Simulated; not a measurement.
# As4Lu2Pd8, r2SCAN: a self-consistent calculation at fixed positions

Program: an electronic-structure code (development build), plane waves with its own PAW datasets. The cell is a known structure type with other elements put in, at an estimated volume. It was generated, and needn't be a real material.

## Input

Lengths are in Å, energies in eV and positions fractional. Keys for the starting density, mixing and convergence are left out.

```yaml
crystal:
  lattice:
    - [7.529653, 0.0, 0.0]
    - [0.0, 7.529653, 0.0]
    - [0.0, 0.0, 3.920507]
  atoms:
    - { symbol: As, position: [0.216, 0.784, 0.0] }
    - { symbol: As, position: [0.716, 0.716, 0.5] }
    - { symbol: As, position: [0.784, 0.216, 0.0] }
    - { symbol: As, position: [0.284, 0.284, 0.5] }
    - { symbol: Lu, position: [0.0, 0.0, 0.5] }
    - { symbol: Lu, position: [0.5, 0.5, 0.0] }
    - { symbol: Pd, position: [0.3482, 0.0926, 0.0] }
    - { symbol: Pd, position: [0.4074, 0.8482, 0.5] }
    - { symbol: Pd, position: [0.6518, 0.9074, 0.0] }
    - { symbol: Pd, position: [0.5926, 0.1518, 0.5] }
    - { symbol: Pd, position: [0.8482, 0.4074, 0.5] }
    - { symbol: Pd, position: [0.9074, 0.6518, 0.0] }
    - { symbol: Pd, position: [0.1518, 0.5926, 0.5] }
    - { symbol: Pd, position: [0.0926, 0.3482, 0.0] }
kpoints:
  mp_grid: { grid: [3, 3, 5], shift: [0.0, 0.0, 0.5] }
magnetization:
  spin_polarized: false
scf:
  occupations: { method: gaussian, width: 0.0501 }
  lower_state_search: "off"
hamiltonian:
  pseudopotentials: { kind: paw }
  xc: r2scan
basis:
  ecutwfc: 500
```

## Result

- Free energy: -104840.9160 eV per cell, -7488.6369 eV per atom (its zero depends on the PAW datasets)
- Energy extrapolated to zero smearing: -104840.9119 eV per cell
- Valence electrons: 254
- k-points at the start of the run: 9
- Spin: not polarised

Electrons near each atom are the smooth valence density's integral over a sphere (radii in Å: As 1.40, Lu 1.40, Pd 1.40). The spheres may overlap, only waves up to 11 Å⁻¹ are summed, and the values aren't ionic charges.

| Atom | Electrons |
|---|---|
| As 1 | 14.55 |
| As 2 | 14.55 |
| As 3 | 14.55 |
| As 4 | 14.55 |
| Lu 5 | 22.76 |
| Lu 6 | 22.76 |
| Pd 7 | 17.63 |
| Pd 8 | 17.63 |
| Pd 9 | 17.63 |
| Pd 10 | 17.63 |
| Pd 11 | 17.63 |
| Pd 12 | 17.63 |
| Pd 13 | 17.63 |
| Pd 14 | 17.63 |

Long-wave Fourier components of the smooth valence density, as its integral over the cell times exp(-iG·r), in electrons:

| h k l | d, Å | Re | Im |
|---|---|---|---|
| 1 1 0 | 5.324 | -14.5 | 0.00 |
| 1 -1 0 | 5.324 | -14.5 | 0.00 |
| 0 2 0 | 3.765 | 0.34 | 0.00 |
| 2 0 0 | 3.765 | 0.34 | 0.00 |
| 0 1 1 | 3.477 | -14.4 | 0.00 |
| 0 1 -1 | 3.477 | -14.4 | 0.00 |
| 1 0 1 | 3.477 | -14.4 | 0.00 |
| 1 0 -1 | 3.477 | -14.4 | 0.00 |
| 1 2 0 | 3.367 | 5.71 | 0.00 |
| 1 -2 0 | 3.367 | -5.71 | 0.00 |
| 2 1 0 | 3.367 | 5.71 | 0.00 |
| 2 -1 0 | 3.367 | -5.71 | 0.00 |
| 1 1 1 | 3.157 | -3.87 | 0.00 |
| 1 1 -1 | 3.157 | -3.87 | 0.00 |

This state isn't known to be the ground state.
